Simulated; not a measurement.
# F8Ag2Na2S, a composed functional: a self-consistent calculation at fixed positions

Program: an electronic-structure code (development build), plane waves with its own PAW datasets. The cell is a crystal's, with a point defect. It was generated, and needn't be a real material.

## Input

Lengths are in Å, energies in eV and positions fractional. Keys for the starting density, mixing and convergence are left out.

```yaml
crystal:
  lattice:
    - [0.131503, 5.791918, 0.060984]
    - [5.788487, 0.131503, -0.135589]
    - [3.08922, 2.903589, -5.623809]
  atoms:
    - { symbol: F, position: [0.80051, 0.301217, 0.752364] }
    - { symbol: F, position: [0.297188, 0.453868, 0.751522] }
    - { symbol: F, position: [0.45408, 0.966998, 0.752522] }
    - { symbol: F, position: [0.962389, 0.797133, 0.745541] }
    - { symbol: F, position: [0.701381, 0.548431, 0.253628] }
    - { symbol: F, position: [0.200665, 0.697764, 0.255155] }
    - { symbol: F, position: [0.054212, 0.194627, 0.254171] }
    - { symbol: F, position: [0.539634, 0.051219, 0.252663] }
    - { symbol: Ag, position: [0.503982, 0.014474, 0.990278] }
    - { symbol: Ag, position: [0.998331, 0.512805, 0.982094] }
    - { symbol: Na, position: [0.2561, 0.247272, 0.495931] }
    - { symbol: Na, position: [0.738527, 0.755591, 0.495827] }
    - { symbol: S, position: [0.08532, 0.943623, 0.036484] }
kpoints:
  mp_grid: { grid: [4, 4, 3], shift: [0.0, 0.0, 0.0] }
magnetization:
  spin_polarized: false
scf:
  occupations: { method: fermi_dirac, width: 0.0311 }
  lower_state_search: "off"
hamiltonian:
  pseudopotentials: { kind: paw }
  xc:
    exchange: { pbe: { weight: 1.0, kappa: 0.797, mu: 0.2053 } }
    correlation: { pbe: { weight: 1.0, beta: 0.0651 } }
total_charge: -1
basis:
  ecutwfc: 420
```

## Result

- Free energy: -25474.3368 eV per cell, -1959.5644 eV per atom (its zero depends on the PAW datasets)
- Energy extrapolated to zero smearing: -25474.3104 eV per cell
- Valence electrons: 119
- k-points at the start of the run: 26
- Spin: not polarised

Electrons near each atom are the smooth valence density's integral over a sphere (radii in Å: F 0.96, Ag 1.40, Na 1.40, S 1.32). The spheres may overlap, only waves up to 11 Å⁻¹ are summed, and the values aren't ionic charges.

| Atom | Electrons |
|---|---|
| F 1 | 6.72 |
| F 2 | 6.69 |
| F 3 | 6.71 |
| F 4 | 6.77 |
| F 5 | 6.67 |
| F 6 | 6.70 |
| F 7 | 6.66 |
| F 8 | 6.69 |
| Ag 9 | 18.56 |
| Ag 10 | 18.62 |
| Na 11 | 8.23 |
| Na 12 | 8.26 |
| S 13 | 5.26 |

Long-wave Fourier components of the smooth valence density, as its integral over the cell times exp(-iG·r), in electrons:

| h k l | d, Å | Re | Im |
|---|---|---|---|
| 0 0 1 | 5.581 | 20.8 | 1.38 |
| 0 1 1 | 5.234 | 4.37 | -0.98 |
| 1 0 0 | 5.185 | 2.94 | -2.48 |
| 1 0 1 | 5.090 | 3.49 | -1.16 |
| 0 1 0 | 5.036 | 4.60 | 0.62 |
| 1 1 1 | 4.187 | -23.1 | -0.59 |
| 1 -1 0 | 3.998 | -23.0 | -6.11 |
| 1 1 2 | 3.378 | -37.4 | -4.97 |
| 1 -1 -1 | 3.327 | -38.4 | -0.47 |
| 1 1 0 | 3.321 | -37.9 | 2.10 |
| 0 1 2 | 3.198 | 3.52 | -1.29 |
| 1 -1 1 | 3.178 | -37.9 | -8.34 |
| 1 0 -1 | 3.162 | 3.01 | -1.42 |
| 1 0 2 | 3.098 | 0.63 | -0.27 |

This state isn't known to be the ground state.
